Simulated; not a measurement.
# SmAl2Si2, PBE: a self-consistent calculation at fixed positions

Program: an electronic-structure code (development build), plane waves with its own PAW datasets. The cell matches entry 1521448 of the Crystallography Open Database, at 0.982 times its volume per atom.

## Input

Lengths are in Å, energies in eV and positions fractional. Keys for the starting density, mixing and convergence are left out.

```yaml
crystal:
  lattice:
    - [4.176935, 0.0, 0.0]
    - [-2.088467, 3.617333, 0.0]
    - [0.0, 0.0, 6.682897]
  atoms:
    - { symbol: Sm, position: [0.0, 0.0, 0.0] }
    - { symbol: Al, position: [0.3333, 0.6667, 0.6418] }
    - { symbol: Al, position: [0.6667, 0.3333, 0.3582] }
    - { symbol: Si, position: [0.3333, 0.6667, 0.2643] }
    - { symbol: Si, position: [0.6667, 0.3333, 0.7357] }
kpoints:
  mp_grid: { grid: [5, 5, 3], shift: [0.0, 0.0, 0.0] }
magnetization:
  spin_polarized: false
scf:
  occupations: { method: fermi_dirac }
  lower_state_search: "off"
hamiltonian:
  pseudopotentials: { kind: paw }
  xc: pbe
basis:
  ecutwfc: 420
```

## Result

- Free energy: -10588.7046 eV per cell, -2117.7409 eV per atom (its zero depends on the PAW datasets)
- Energy extrapolated to zero smearing: -10588.2989 eV per cell
- Valence electrons: 30
- k-points at the start of the run: 24
- Spin: not polarised

Electrons near each atom are the smooth valence density's integral over a sphere (radii in Å: Sm 1.40, Al 1.40, Si 1.40). The spheres may overlap, only waves up to 11 Å⁻¹ are summed, and the values aren't ionic charges.

| Atom | Electrons |
|---|---|
| Sm 1 | 13.74 |
| Al 2 | 2.21 |
| Al 3 | 2.21 |
| Si 4 | 3.54 |
| Si 5 | 3.54 |

Long-wave Fourier components of the smooth valence density, as its integral over the cell times exp(-iG·r), in electrons:

| h k l | d, Å | Re | Im |
|---|---|---|---|
| 0 0 1 | 6.683 | 10.5 | 0.00 |
| 0 1 0 | 3.617 | 7.50 | 0.00 |
| 1 0 0 | 3.617 | 7.50 | 0.00 |
| 1 -1 0 | 3.617 | 7.50 | 0.00 |
| 0 0 2 | 3.341 | 6.33 | 0.00 |
| 0 1 1 | 3.181 | 11.1 | 0.00 |
| 0 1 -1 | 3.181 | 8.20 | 0.00 |
| 1 0 1 | 3.181 | 8.20 | 0.00 |
| 1 0 -1 | 3.181 | 11.1 | 0.00 |
| 1 -1 1 | 3.181 | 11.1 | 0.00 |
| 1 -1 -1 | 3.181 | 8.20 | 0.00 |
| 0 1 2 | 2.454 | 7.40 | 0.00 |
| 0 1 -2 | 2.454 | 7.45 | 0.00 |
| 1 0 2 | 2.454 | 7.45 | 0.00 |

This state isn't known to be the ground state.
